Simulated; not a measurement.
# Lu2In4Se8, r2SCAN: a self-consistent calculation at fixed positions

Program: an electronic-structure code (development build), plane waves with its own PAW datasets. The cell is a known structure type with other elements put in, at an estimated volume. It was generated, and needn't be a real material.

## Input

Lengths are in Å, energies in eV and positions fractional. Keys for the starting density, mixing and convergence are left out.

```yaml
crystal:
  lattice:
    - [3.350335, 5.458466, 0.0]
    - [3.350335, -5.458466, 0.0]
    - [0.0, 0.0, -10.972215]
  atoms:
    - { symbol: Lu, position: [0.0, 0.0, 0.75] }
    - { symbol: Lu, position: [0.0, 0.0, 0.25] }
    - { symbol: In, position: [0.73139, 0.26307, 0.5] }
    - { symbol: In, position: [0.26861, 0.73693, 0.5] }
    - { symbol: In, position: [0.26307, 0.73139, 0.0] }
    - { symbol: In, position: [0.73693, 0.26861, 0.0] }
    - { symbol: Se, position: [0.29417, 0.16133, 0.0] }
    - { symbol: Se, position: [0.70583, 0.83867, 0.0] }
    - { symbol: Se, position: [0.16133, 0.29417, 0.5] }
    - { symbol: Se, position: [0.83867, 0.70583, 0.5] }
    - { symbol: Se, position: [0.5, 0.0, 0.6848] }
    - { symbol: Se, position: [0.0, 0.5, 0.8152] }
    - { symbol: Se, position: [0.5, 0.0, 0.3152] }
    - { symbol: Se, position: [0.0, 0.5, 0.1848] }
kpoints:
  mp_grid: { grid: [3, 3, 2], shift: [0.5, 0.5, 0.0] }
magnetization:
  spin_polarized: false
scf:
  occupations: { method: fermi_dirac, width: 0.0259 }
  lower_state_search: "off"
hamiltonian:
  pseudopotentials: { kind: paw }
  xc: r2scan
basis:
  ecutwfc: 500
```

## Result

- Free energy: -95771.1483 eV per cell, -6840.7963 eV per atom (its zero depends on the PAW datasets)
- Energy extrapolated to zero smearing: -95771.1427 eV per cell
- Valence electrons: 230
- k-points at the start of the run: 8
- Spin: not polarised

Electrons near each atom are the smooth valence density's integral over a sphere (radii in Å: Lu 1.40, In 1.40, Se 1.40). The spheres may overlap, only waves up to 11 Å⁻¹ are summed, and the values aren't ionic charges.

| Atom | Electrons |
|---|---|
| Lu 1 | 22.48 |
| Lu 2 | 22.48 |
| In 3 | 11.51 |
| In 4 | 11.51 |
| In 5 | 11.51 |
| In 6 | 11.51 |
| Se 7 | 15.04 |
| Se 8 | 15.04 |
| Se 9 | 15.04 |
| Se 10 | 15.04 |
| Se 11 | 15.05 |
| Se 12 | 15.05 |
| Se 13 | 15.05 |
| Se 14 | 15.05 |

Long-wave Fourier components of the smooth valence density, as its integral over the cell times exp(-iG·r), in electrons:

| h k l | d, Å | Re | Im |
|---|---|---|---|
| 1 0 0 | 5.711 | 46.4 | 0.00 |
| 0 1 0 | 5.711 | 46.4 | 0.00 |
| 0 0 2 | 5.486 | 17.5 | 0.00 |
| 1 -1 0 | 5.458 | -17.2 | 0.00 |
| 1 0 1 | 5.066 | 0.55 | 0.00 |
| 1 0 -1 | 5.066 | 0.55 | 0.00 |
| 0 1 1 | 5.066 | -0.55 | 0.00 |
| 0 1 -1 | 5.066 | -0.55 | 0.00 |
| 1 0 2 | 3.956 | -35.9 | 0.00 |
| 1 0 -2 | 3.956 | -35.9 | 0.00 |
| 0 1 2 | 3.956 | -35.9 | 0.00 |
| 0 1 -2 | 3.956 | -35.9 | 0.00 |
| 1 -1 2 | 3.869 | -6.00 | 0.00 |
| 1 -1 -2 | 3.869 | -6.00 | 0.00 |

This state isn't known to be the ground state.
